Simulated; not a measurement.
# BF3, B3LYP5: a self-consistent calculation at fixed positions

Program: an electronic-structure code (development build), plane waves with its own PAW datasets. The system is an isolated atom, molecule or cluster in a periodic box.

## Input

Lengths are in Å, energies in eV and positions fractional. Keys for the starting density, mixing and convergence are left out.

```yaml
crystal:
  lattice:
    - [9.789612, 0.0, 0.0]
    - [0.0, 9.789612, 0.0]
    - [0.0, 0.0, 9.789612]
  atoms:
    - { symbol: B, position: [0.5, 0.5, 0.5] }
    - { symbol: F, position: [0.628811212, 0.5, 0.552917811] }
    - { symbol: F, position: [0.435594394, 0.611553782, 0.552917811] }
    - { symbol: F, position: [0.435594394, 0.388446218, 0.552917811] }
kpoints:
  mp_grid: { grid: [1, 1, 1], shift: [0, 0, 0] }
magnetization:
  spin_polarized: false
scf:
  occupations: { method: fermi_dirac }
hamiltonian:
  pseudopotentials: { kind: paw }
  xc: b3lyp5
basis:
  ecutwfc: 420
```

## Result

- Free energy: -2587.2075 eV per cell, -646.8019 eV per atom (its zero depends on the PAW datasets)
- Valence electrons: 24
- k-points at the start of the run: 1
- Spin: not polarised

Electrons near each atom are the smooth valence density's integral over a sphere (radii in Å: B 1.15, F 0.96). The spheres may overlap, only waves up to 11 Å⁻¹ are summed, and the values aren't ionic charges.

| Atom | Electrons |
|---|---|
| B 1 | 5.47 |
| F 2 | 6.82 |
| F 3 | 6.82 |
| F 4 | 6.82 |

Long-wave Fourier components of the smooth valence density, as its integral over the cell times exp(-iG·r), in electrons:

| h k l | d, Å | Re | Im |
|---|---|---|---|
| 0 0 1 | 9.790 | -22.1 | 6.97 |
| 0 1 0 | 9.790 | -19.9 | 0.00 |
| 1 0 0 | 9.790 | -19.9 | -0.45 |
| 0 1 1 | 6.922 | 18.3 | -5.73 |
| 0 1 -1 | 6.922 | 18.3 | 5.73 |
| 1 0 1 | 6.922 | 18.5 | -5.31 |
| 1 0 -1 | 6.922 | 18.2 | 6.14 |
| 1 1 0 | 6.922 | 16.2 | -0.84 |
| 1 -1 0 | 6.922 | 16.2 | -0.84 |
| 1 1 1 | 5.652 | -14.7 | 5.41 |
| 1 1 -1 | 5.652 | -15.2 | -3.86 |
| 1 -1 1 | 5.652 | -14.7 | 5.41 |
| 1 -1 -1 | 5.652 | -15.2 | -3.86 |
| 0 0 2 | 4.895 | 17.1 | -12.1 |

This state isn't known to be the ground state.
